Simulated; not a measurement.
# Cr2O2Br2, PBEsol: a self-consistent calculation at fixed positions

Program: an electronic-structure code (development build), plane waves with its own PAW datasets. The cell is strained, with displaced atoms. It was generated, and needn't be a real material.

## Input

Lengths are in Å, energies in eV and positions fractional. Keys for the starting density, mixing and convergence are left out.

```yaml
crystal:
  lattice:
    - [3.904516, -0.013569, -0.00139]
    - [-0.011353, 3.302353, 0.013772]
    - [-0.003009, 0.035623, 8.362083]
  atoms:
    - { symbol: Cr, position: [0.240449, 0.273026, 0.080968] }
    - { symbol: Cr, position: [0.739805, 0.75794, 0.903106] }
    - { symbol: O, position: [0.243459, 0.788159, 0.975815] }
    - { symbol: O, position: [0.75734, 0.278439, 0.047672] }
    - { symbol: Br, position: [0.233952, 0.754249, 0.329291] }
    - { symbol: Br, position: [0.768682, 0.269822, 0.675724] }
kpoints:
  mp_grid: { grid: [5, 5, 2], shift: [0.0, 0.5, 0.5] }
magnetization:
  spin_polarized: false
scf:
  occupations: { method: methfessel_paxton, width: 0.1001 }
  lower_state_search: "off"
hamiltonian:
  pseudopotentials: { kind: paw }
  xc: pbesol
basis:
  ecutwfc: 420
```

## Result

- Free energy: -13293.1839 eV per cell, -2215.5307 eV per atom (its zero depends on the PAW datasets)
- Energy extrapolated to zero smearing: -13293.1816 eV per cell
- Valence electrons: 54
- k-points at the start of the run: 25
- Spin: not polarised

Electrons near each atom are the smooth valence density's integral over a sphere (radii in Å: Cr 1.40, O 0.95, Br 1.40). The spheres may overlap, only waves up to 11 Å⁻¹ are summed, and the values aren't ionic charges.

| Atom | Electrons |
|---|---|
| Cr 1 | 14.19 |
| Cr 2 | 13.64 |
| O 3 | 5.75 |
| O 4 | 5.69 |
| Br 5 | 6.01 |
| Br 6 | 6.07 |

Long-wave Fourier components of the smooth valence density, as its integral over the cell times exp(-iG·r), in electrons:

| h k l | d, Å | Re | Im |
|---|---|---|---|
| 0 0 1 | 8.362 | 27.5 | 0.34 |
| 0 0 2 | 4.181 | 13.6 | -0.18 |
| 1 0 0 | 3.904 | 1.28 | 0.06 |
| 1 0 -1 | 3.539 | 15.1 | 0.11 |
| 1 0 1 | 3.537 | -15.0 | -1.20 |
| 0 1 0 | 3.302 | -0.99 | 0.04 |
| 0 1 1 | 3.080 | -7.04 | 0.49 |
| 0 1 -1 | 3.063 | 6.25 | -1.37 |
| 1 0 -2 | 2.855 | 8.37 | -1.22 |
| 1 0 2 | 2.853 | -8.21 | -3.40 |
| 0 0 3 | 2.787 | 9.45 | -1.94 |
| 0 1 2 | 2.602 | -21.7 | 1.44 |
| 0 1 -2 | 2.581 | 21.4 | -3.25 |
| 1 -1 0 | 2.530 | 4.87 | 0.76 |

This state isn't known to be the ground state.
